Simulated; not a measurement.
# Bi4Pd2Sr2, PBE: a self-consistent calculation at fixed positions

Program: an electronic-structure code (development build), plane waves with its own PAW datasets. The cell is a known structure type with other elements put in, then strained and with its atoms displaced. It was generated, and needn't be a real material.

## Input

Lengths are in Å, energies in eV and positions fractional. Keys for the starting density, mixing and convergence are left out.

```yaml
crystal:
  lattice:
    - [4.547813, -0.015009, 0.041834]
    - [2.29228, -5.679735, -0.057485]
    - [-0.075814, -0.116065, -8.558746]
  atoms:
    - { symbol: Bi, position: [0.132077, 0.711402, 0.429254] }
    - { symbol: Bi, position: [0.827565, 0.366119, 0.953473] }
    - { symbol: Bi, position: [0.793974, 0.249917, 0.538763] }
    - { symbol: Bi, position: [0.097352, 0.70735, 0.01146] }
    - { symbol: Pd, position: [0.242355, 0.443962, 0.777387] }
    - { symbol: Pd, position: [0.770011, 0.548135, 0.236939] }
    - { symbol: Sr, position: [0.430543, 0.133926, 0.221015] }
    - { symbol: Sr, position: [0.599636, 0.84625, 0.74917] }
kpoints:
  mp_grid: { grid: [4, 3, 2], shift: [0.0, 0.0, 0.0] }
magnetization:
  spin_polarized: false
scf:
  occupations: { method: fermi_dirac }
  lower_state_search: "off"
hamiltonian:
  pseudopotentials: { kind: paw }
  xc: pbe
basis:
  ecutwfc: 420
```

## Result

- Free energy: -70622.8093 eV per cell, -8827.8512 eV per atom (its zero depends on the PAW datasets)
- Energy extrapolated to zero smearing: -70622.7291 eV per cell
- Valence electrons: 116
- k-points at the start of the run: 14
- Spin: not polarised

Electrons near each atom are the smooth valence density's integral over a sphere (radii in Å: Bi 1.40, Pd 1.40, Sr 1.40). The spheres may overlap, only waves up to 11 Å⁻¹ are summed, and the values aren't ionic charges.

| Atom | Electrons |
|---|---|
| Bi 1 | 12.84 |
| Bi 2 | 13.06 |
| Bi 3 | 12.83 |
| Bi 4 | 13.06 |
| Pd 5 | 17.41 |
| Pd 6 | 17.31 |
| Sr 7 | 8.04 |
| Sr 8 | 8.11 |

Long-wave Fourier components of the smooth valence density, as its integral over the cell times exp(-iG·r), in electrons:

| h k l | d, Å | Re | Im |
|---|---|---|---|
| 0 0 1 | 8.555 | 6.94 | 0.33 |
| 0 1 0 | 5.670 | -34.9 | 2.15 |
| 0 1 1 | 4.787 | -1.13 | 1.43 |
| 0 1 -1 | 4.668 | -19.9 | 3.36 |
| 0 0 2 | 4.278 | -4.78 | 7.79 |
| 1 1 0 | 4.231 | -0.16 | 6.51 |
| 1 0 0 | 4.210 | 15.2 | 6.61 |
| 1 0 -1 | 3.819 | -9.57 | 0.42 |
| 1 1 -1 | 3.802 | 3.27 | -3.65 |
| 1 1 1 | 3.782 | -22.8 | -1.97 |
| 1 0 1 | 3.738 | 15.8 | -3.60 |
| 0 1 2 | 3.461 | 3.09 | -7.82 |
| 0 1 -2 | 3.371 | 13.7 | 8.15 |
| 1 0 -2 | 3.042 | 11.9 | -2.70 |

This state isn't known to be the ground state.
